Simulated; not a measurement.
# K3Ag2Sb2, PBE: a self-consistent calculation at fixed positions

Program: an electronic-structure code (development build), plane waves with its own PAW datasets. The cell is a crystal's, with a point defect. It was generated, and needn't be a real material.

## Input

Lengths are in Å, energies in eV and positions fractional. Keys for the starting density, mixing and convergence are left out.

```yaml
crystal:
  lattice:
    - [5.227452, 4.195228, 0.002948]
    - [5.248376, -4.221578, -0.004078]
    - [0.00068, -0.005322, -6.366757]
  atoms:
    - { symbol: K, position: [0.687199, 0.958095, 0.77042] }
    - { symbol: K, position: [0.96866, 0.699233, 0.249097] }
    - { symbol: K, position: [0.025807, 0.334537, 0.748522] }
    - { symbol: Ag, position: [0.492132, 0.497478, 0.999804] }
    - { symbol: Ag, position: [0.505077, 0.500768, 0.497291] }
    - { symbol: Sb, position: [0.242619, 0.75978, 0.763902] }
    - { symbol: Sb, position: [0.772614, 0.21864, 0.266089] }
kpoints:
  mp_grid: { grid: [3, 3, 3], shift: [0.0, 0.5, 0.5] }
magnetization:
  spin_polarized: false
scf:
  occupations: { method: fermi_dirac }
  lower_state_search: "off"
hamiltonian:
  pseudopotentials: { kind: paw }
  xc: pbe
basis:
  ecutwfc: 420
```

## Result

- Free energy: -32764.9736 eV per cell, -4680.7105 eV per atom (its zero depends on the PAW datasets)
- Energy extrapolated to zero smearing: -32764.8781 eV per cell
- Valence electrons: 95
- k-points at the start of the run: 14
- Spin: not polarised

Electrons near each atom are the smooth valence density's integral over a sphere (radii in Å: K 1.40, Ag 1.40, Sb 1.40). The spheres may overlap, only waves up to 11 Å⁻¹ are summed, and the values aren't ionic charges.

| Atom | Electrons |
|---|---|
| K 1 | 7.82 |
| K 2 | 7.82 |
| K 3 | 7.82 |
| Ag 4 | 18.00 |
| Ag 5 | 17.98 |
| Sb 6 | 13.13 |
| Sb 7 | 13.06 |

Long-wave Fourier components of the smooth valence density, as its integral over the cell times exp(-iG·r), in electrons:

| h k l | d, Å | Re | Im |
|---|---|---|---|
| 0 1 0 | 6.577 | -30.1 | 2.69 |
| 1 0 0 | 6.545 | -20.0 | 6.80 |
| 0 0 1 | 6.367 | 0.76 | 7.20 |
| 1 1 0 | 5.238 | 45.4 | 7.23 |
| 0 1 1 | 4.578 | -12.1 | 5.88 |
| 0 1 -1 | 4.571 | 13.4 | -1.55 |
| 1 0 -1 | 4.566 | -19.9 | 0.66 |
| 1 0 1 | 4.561 | 19.0 | -6.00 |
| 1 -1 0 | 4.208 | 4.70 | 8.54 |
| 1 1 1 | 4.045 | 5.39 | -2.67 |
| 1 1 -1 | 4.045 | -6.66 | 7.02 |
| 1 -1 -1 | 3.513 | 12.2 | 3.94 |
| 1 -1 1 | 3.508 | -12.2 | -1.79 |
| 0 2 0 | 3.289 | 6.36 | 2.07 |

This state isn't known to be the ground state.
